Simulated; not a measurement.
# PrZn, r2SCAN: a self-consistent calculation at fixed positions

Program: an electronic-structure code (development build), plane waves with its own PAW datasets. The cell is a known structure type with other elements put in, at an estimated volume. It was generated, and needn't be a real material.

## Input

Lengths are in Å, energies in eV and positions fractional. Keys for the starting density, mixing and convergence are left out.

```yaml
crystal:
  lattice:
    - [3.677256, 0.0, 0.0]
    - [0.0, 3.677256, 0.0]
    - [0.0, 0.0, 3.677256]
  atoms:
    - { symbol: Pr, position: [0.0, 0.0, 0.0] }
    - { symbol: Zn, position: [0.5, 0.5, 0.5] }
kpoints:
  mp_grid: { grid: [5, 5, 5], shift: [0.0, 0.0, 0.0] }
magnetization:
  spin_polarized: false
scf:
  occupations: { method: cold, width: 0.0124 }
  lower_state_search: "off"
hamiltonian:
  pseudopotentials: { kind: paw }
  xc: r2scan
basis:
  ecutwfc: 500
```

## Result

- Free energy: -10273.3858 eV per cell, -5136.6929 eV per atom (its zero depends on the PAW datasets)
- Energy extrapolated to zero smearing: -10273.3856 eV per cell
- Valence electrons: 25
- k-points at the start of the run: 10
- Spin: not polarised

Electrons near each atom are the smooth valence density's integral over a sphere (radii in Å: Pr 1.40, Zn 1.40). The spheres may overlap, only waves up to 11 Å⁻¹ are summed, and the values aren't ionic charges.

| Atom | Electrons |
|---|---|
| Pr 1 | 10.37 |
| Zn 2 | 11.26 |

Long-wave Fourier components of the smooth valence density, as its integral over the cell times exp(-iG·r), in electrons:

| h k l | d, Å | Re | Im |
|---|---|---|---|
| 0 0 1 | 3.677 | -2.28 | 0.00 |
| 0 1 0 | 3.677 | -2.28 | 0.00 |
| 1 0 0 | 3.677 | -2.28 | 0.00 |
| 0 1 1 | 2.600 | 12.1 | 0.00 |
| 0 1 -1 | 2.600 | 12.1 | 0.00 |
| 1 0 1 | 2.600 | 12.1 | 0.00 |
| 1 0 -1 | 2.600 | 12.1 | 0.00 |
| 1 1 0 | 2.600 | 12.1 | 0.00 |
| 1 -1 0 | 2.600 | 12.1 | 0.00 |
| 1 1 1 | 2.123 | -3.64 | 0.00 |
| 1 1 -1 | 2.123 | -3.64 | 0.00 |
| 1 -1 1 | 2.123 | -3.64 | 0.00 |
| 1 -1 -1 | 2.123 | -3.64 | 0.00 |
| 0 0 2 | 1.839 | 7.75 | 0.00 |

A later search on this cell and these settings reached a state 11 meV per atom lower, so the state above isn't the ground state.
